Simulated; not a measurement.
# Ni2Nd3N3B2, PBE +U: a self-consistent calculation at fixed positions

Program: an electronic-structure code (development build), plane waves with its own PAW datasets. The cell is a known structure type with other elements put in, at an estimated volume. It was generated, and needn't be a real material.

## Input

Lengths are in Å, energies in eV and positions fractional. Keys for the starting density, mixing and convergence are left out.

```yaml
crystal:
  lattice:
    - [0.0, 3.64075866, 0.0]
    - [3.64075866, 0.0, 0.0]
    - [1.82037983, 1.82037983, -10.08773286]
  atoms:
    - { symbol: Ni, position: [0.25, 0.75, 0.5], spin: 2.0 }
    - { symbol: Ni, position: [0.75, 0.25, 0.5], spin: 2.0 }
    - { symbol: Nd, position: [0.628, 0.628, 0.744], spin: 3.0 }
    - { symbol: Nd, position: [0.372, 0.372, 0.256], spin: 3.0 }
    - { symbol: "N", position: [0.133, 0.133, 0.734], spin: 0.0 }
    - { symbol: "N", position: [0.867, 0.867, 0.266], spin: 0.0 }
    - { symbol: "N", position: [0.5, 0.5, 0.0], spin: 0.0 }
    - { symbol: Nd, position: [0.0, 0.0, 0.0], spin: 3.0 }
    - { symbol: B, position: [0.221, 0.221, 0.558], spin: 0.0 }
    - { symbol: B, position: [0.779, 0.779, 0.442], spin: 0.0 }
kpoints:
  mp_grid: { grid: [5, 5, 2], shift: [0.0, 0.0, 0.5] }
magnetization:
  spin_polarized: true
scf:
  occupations: { method: gaussian, width: 0.0454 }
hamiltonian:
  pseudopotentials: { kind: paw }
  xc: pbe
  hubbard:
    projectors: all-electron-ortho-atomic
    sites:
      - { species: Nd, l: f, u: 4.24, j: 1.0 }
      - { species: Ni, l: d, u: 4.59, j: 0.87 }
basis:
  ecutwfc: 420
```

## Result

- Free energy: -35142.6270 eV per cell, -3514.2627 eV per atom (its zero depends on the PAW datasets)
- Energy extrapolated to zero smearing: -35142.6249 eV per cell
- Valence electrons: 99
- k-points at the start of the run: 25 (the crystal's symmetry wasn't imposed)
- Spin: collinear
- Total spin moment of the cell: about 9.3 μB

Electrons near each atom are the smooth valence density's integral over a sphere (radii in Å: Ni 1.38, Nd 1.40, N 1.02, B 1.15). The spheres may overlap, only waves up to 11 Å⁻¹ are summed, and the values aren't ionic charges. The spin moments are the program's own, from other spheres that don't overlap.

| Atom | Electrons | Spin moment, μB |
|---|---|---|
| Ni 1 | 18.80 | 0.06 |
| Ni 2 | 18.80 | 0.06 |
| Nd 3 | 11.56 | 2.93 |
| Nd 4 | 11.56 | 2.93 |
| N 5 | 4.78 | -0.04 |
| N 6 | 4.78 | -0.04 |
| N 7 | 4.73 | -0.07 |
| Nd 8 | 11.54 | 2.94 |
| B 9 | 3.39 | 0.01 |
| B 10 | 3.39 | 0.01 |

Long-wave Fourier components of the smooth valence density, as its integral over the cell times exp(-iG·r), in electrons:

| h k l | d, Å | Re | Im |
|---|---|---|---|
| 0 0 1 | 10.088 | -24.4 | 0.00 |
| 0 0 2 | 5.044 | 21.3 | 0.00 |
| 0 1 1 | 3.583 | -1.21 | 0.00 |
| 1 0 1 | 3.583 | -1.21 | 0.00 |
| 0 1 0 | 3.583 | -1.21 | 0.00 |
| 1 0 0 | 3.583 | -1.21 | 0.00 |
| 0 0 3 | 3.363 | -15.2 | 0.00 |
| 0 1 2 | 3.202 | 6.59 | 0.00 |
| 1 0 2 | 3.202 | 6.59 | 0.00 |
| 0 1 -1 | 3.202 | 6.58 | 0.00 |
| 1 0 -1 | 3.202 | 6.58 | 0.00 |
| 0 1 3 | 2.703 | 8.17 | 0.00 |
| 1 0 3 | 2.703 | 8.17 | 0.00 |
| 0 1 -2 | 2.703 | 8.17 | 0.00 |

This state isn't known to be the ground state. An open f shell has many self-consistent states, and a run often ends in a higher one.
